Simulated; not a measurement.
# CuO4Sn2, PBE: a self-consistent calculation at fixed positions

Program: an electronic-structure code (development build), plane waves with its own PAW datasets. The cell is a known structure type with other elements put in, then strained and with its atoms displaced. It was generated, and needn't be a real material.

## Input

Lengths are in Å, energies in eV and positions fractional. Keys for the starting density, mixing and convergence are left out.

```yaml
crystal:
  lattice:
    - [0.029451, 3.911492, -0.093859]
    - [3.84294, 0.029451, 0.017729]
    - [1.909134, 2.113739, -5.877837]
  atoms:
    - { symbol: Cu, position: [0.020975, 0.006502, 0.971972] }
    - { symbol: O, position: [0.472384, 0.024365, 0.003548] }
    - { symbol: O, position: [0.98414, 0.488394, 0.040063] }
    - { symbol: Sn, position: [0.359291, 0.408749, 0.285981] }
    - { symbol: Sn, position: [0.681735, 0.623544, 0.679922] }
    - { symbol: O, position: [0.769309, 0.292333, 0.520675] }
    - { symbol: O, position: [0.287067, 0.692183, 0.50715] }
kpoints:
  mp_grid: { grid: [5, 5, 3], shift: [0.5, 0.0, 0.5] }
magnetization:
  spin_polarized: false
scf:
  occupations: { method: fermi_dirac }
  lower_state_search: "off"
hamiltonian:
  pseudopotentials: { kind: paw }
  xc: pbe
basis:
  ecutwfc: 420
```

## Result

- Free energy: -20938.2972 eV per cell, -2991.1853 eV per atom (its zero depends on the PAW datasets)
- Energy extrapolated to zero smearing: -20938.2486 eV per cell
- Valence electrons: 71
- k-points at the start of the run: 38
- Spin: not polarised

Electrons near each atom are the smooth valence density's integral over a sphere (radii in Å: Cu 1.40, O 0.95, Sn 1.40). The spheres may overlap, only waves up to 11 Å⁻¹ are summed, and the values aren't ionic charges.

| Atom | Electrons |
|---|---|
| Cu 1 | 19.13 |
| O 2 | 5.60 |
| O 3 | 5.59 |
| Sn 4 | 12.17 |
| Sn 5 | 12.59 |
| O 6 | 5.78 |
| O 7 | 5.71 |

Long-wave Fourier components of the smooth valence density, as its integral over the cell times exp(-iG·r), in electrons:

| h k l | d, Å | Re | Im |
|---|---|---|---|
| 0 0 1 | 5.834 | 9.51 | 1.75 |
| 1 0 1 | 3.761 | 3.87 | -0.60 |
| 0 1 0 | 3.660 | -2.03 | -0.43 |
| 1 0 0 | 3.652 | 5.12 | -1.00 |
| 0 1 1 | 3.639 | 12.6 | 1.99 |
| 0 0 2 | 2.917 | 18.1 | -1.55 |
| 1 0 2 | 2.826 | 28.1 | 1.93 |
| 1 1 1 | 2.761 | 12.2 | 0.32 |
| 0 1 -1 | 2.747 | 28.5 | -7.13 |
| 0 1 2 | 2.720 | 24.9 | 7.16 |
| 1 -1 0 | 2.719 | 12.0 | -1.32 |
| 1 0 -1 | 2.692 | 27.7 | -6.96 |
| 1 1 2 | 2.523 | 5.52 | 1.66 |
| 1 -1 1 | 2.504 | 12.9 | -1.42 |

This state isn't known to be the ground state.
